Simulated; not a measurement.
# Sr2N, r2SCAN: a self-consistent calculation at fixed positions

Program: an electronic-structure code (development build), plane waves with its own PAW datasets. The cell is disordered. It was generated, and needn't be a real material.

## Input

Lengths are in Å, energies in eV and positions fractional. Keys for the starting density, mixing and convergence are left out.

```yaml
crystal:
  lattice:
    - [4.711528, 0.120129, 0.13515]
    - [0.09065, 4.329027, 1.003056]
    - [-0.400777, 0.15983, 4.130189]
  atoms:
    - { symbol: Sr, position: [0.894337, 0.002361, 0.754015] }
    - { symbol: Sr, position: [0.40441, 0.616577, 0.440159] }
    - { symbol: "N", position: [0.124985, 0.424956, 0.984043] }
kpoints:
  mp_grid: { grid: [4, 4, 5], shift: [0.0, 0.5, 0.5] }
magnetization:
  spin_polarized: false
scf:
  occupations: { method: gaussian, width: 0.2319 }
  lower_state_search: "off"
hamiltonian:
  pseudopotentials: { kind: paw }
  xc: r2scan
basis:
  ecutwfc: 500
```

## Result

- Free energy: -7494.7964 eV per cell, -2498.2655 eV per atom (its zero depends on the PAW datasets)
- Energy extrapolated to zero smearing: -7494.7670 eV per cell
- Valence electrons: 25
- k-points at the start of the run: 40
- Spin: not polarised

Electrons near each atom are the smooth valence density's integral over a sphere (radii in Å: Sr 1.40, N 1.02). The spheres may overlap, only waves up to 11 Å⁻¹ are summed, and the values aren't ionic charges.

| Atom | Electrons |
|---|---|
| Sr 1 | 8.10 |
| Sr 2 | 8.09 |
| N 3 | 4.56 |

Long-wave Fourier components of the smooth valence density, as the integral over the cell of the density times exp(-iG·r), in electrons:

| h k l | d, Å | Re | Im |
|---|---|---|---|
| 1 0 0 | 4.692 | 3.00 | -2.95 |
| 0 1 0 | 4.281 | -2.31 | 2.14 |
| 0 0 1 | 3.996 | -1.16 | 4.30 |
| 0 1 1 | 3.404 | 1.86 | 1.34 |
| 1 1 0 | 3.282 | 5.44 | 3.60 |
| 1 0 -1 | 3.176 | 10.2 | -5.60 |
| 1 -1 0 | 3.055 | 3.60 | 11.0 |
| 1 0 1 | 2.924 | 2.49 | 5.18 |
| 1 -1 -1 | 2.774 | -0.40 | -3.54 |
| 1 1 1 | 2.737 | -9.48 | 3.04 |
| 0 1 -1 | 2.598 | -0.99 | -8.38 |
| 1 1 -1 | 2.374 | -3.13 | 0.11 |
| 2 0 0 | 2.346 | 2.00 | 3.75 |
| 1 -1 1 | 2.184 | -2.34 | 1.42 |

This state isn't known to be the ground state.
